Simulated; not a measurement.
# PtPd3O, PBE: a self-consistent calculation at fixed positions

Program: an electronic-structure code (development build), plane waves with its own PAW datasets. The cell is a known structure type with other elements put in, then strained and with its atoms displaced. It was generated, and needn't be a real material.

## Input

Lengths are in Å, energies in eV and positions fractional. Keys for the starting density, mixing and convergence are left out.

```yaml
crystal:
  lattice:
    - [3.941336, 0.001713, 0.017137]
    - [0.001713, 3.94479, 0.005341]
    - [0.017137, 0.005341, 3.961862]
  atoms:
    - { symbol: Pt, position: [0.985006, 0.921492, 0.920544] }
    - { symbol: Pd, position: [0.997541, 0.558211, 0.53921] }
    - { symbol: Pd, position: [0.502916, 0.050104, 0.515699] }
    - { symbol: Pd, position: [0.459246, 0.454898, 0.995694] }
    - { symbol: O, position: [0.454775, 0.527329, 0.451585] }
kpoints:
  mp_grid: { grid: [5, 5, 5], shift: [0.0, 0.0, 0.5] }
magnetization:
  spin_polarized: false
scf:
  occupations: { method: fermi_dirac }
  lower_state_search: "off"
hamiltonian:
  pseudopotentials: { kind: paw }
  xc: pbe
basis:
  ecutwfc: 420
```

## Result

- Free energy: -34000.6084 eV per cell, -6800.1217 eV per atom (its zero depends on the PAW datasets)
- Energy extrapolated to zero smearing: -34000.5251 eV per cell
- Valence electrons: 78
- k-points at the start of the run: 63
- Spin: not polarised

Electrons near each atom are the smooth valence density's integral over a sphere (radii in Å: Pt 1.40, Pd 1.40, O 0.95). The spheres may overlap, only waves up to 11 Å⁻¹ are summed, and the values aren't ionic charges.

| Atom | Electrons |
|---|---|
| Pt 1 | 17.54 |
| Pd 2 | 18.42 |
| Pd 3 | 17.92 |
| Pd 4 | 17.99 |
| O 5 | 5.98 |

Long-wave Fourier components of the smooth valence density, as its integral over the cell times exp(-iG·r), in electrons:

| h k l | d, Å | Re | Im |
|---|---|---|---|
| 0 0 1 | 3.962 | -6.22 | 10.0 |
| 0 1 0 | 3.945 | -6.02 | 3.92 |
| 1 0 0 | 3.941 | -4.78 | -3.14 |
| 1 0 1 | 2.806 | 1.45 | 6.16 |
| 0 1 1 | 2.799 | -1.99 | 3.84 |
| 0 1 -1 | 2.792 | 3.18 | -3.67 |
| 1 1 0 | 2.789 | 1.19 | 19.0 |
| 1 -1 0 | 2.787 | 3.21 | -9.72 |
| 1 0 -1 | 2.782 | 2.96 | -8.53 |
| 1 1 1 | 2.289 | 23.4 | 1.64 |
| 1 -1 1 | 2.284 | 31.6 | 1.30 |
| 1 -1 -1 | 2.275 | 25.6 | 1.47 |
| 1 1 -1 | 2.272 | 29.4 | 2.70 |
| 0 0 2 | 1.981 | 26.7 | 2.50 |

This state isn't known to be the ground state.
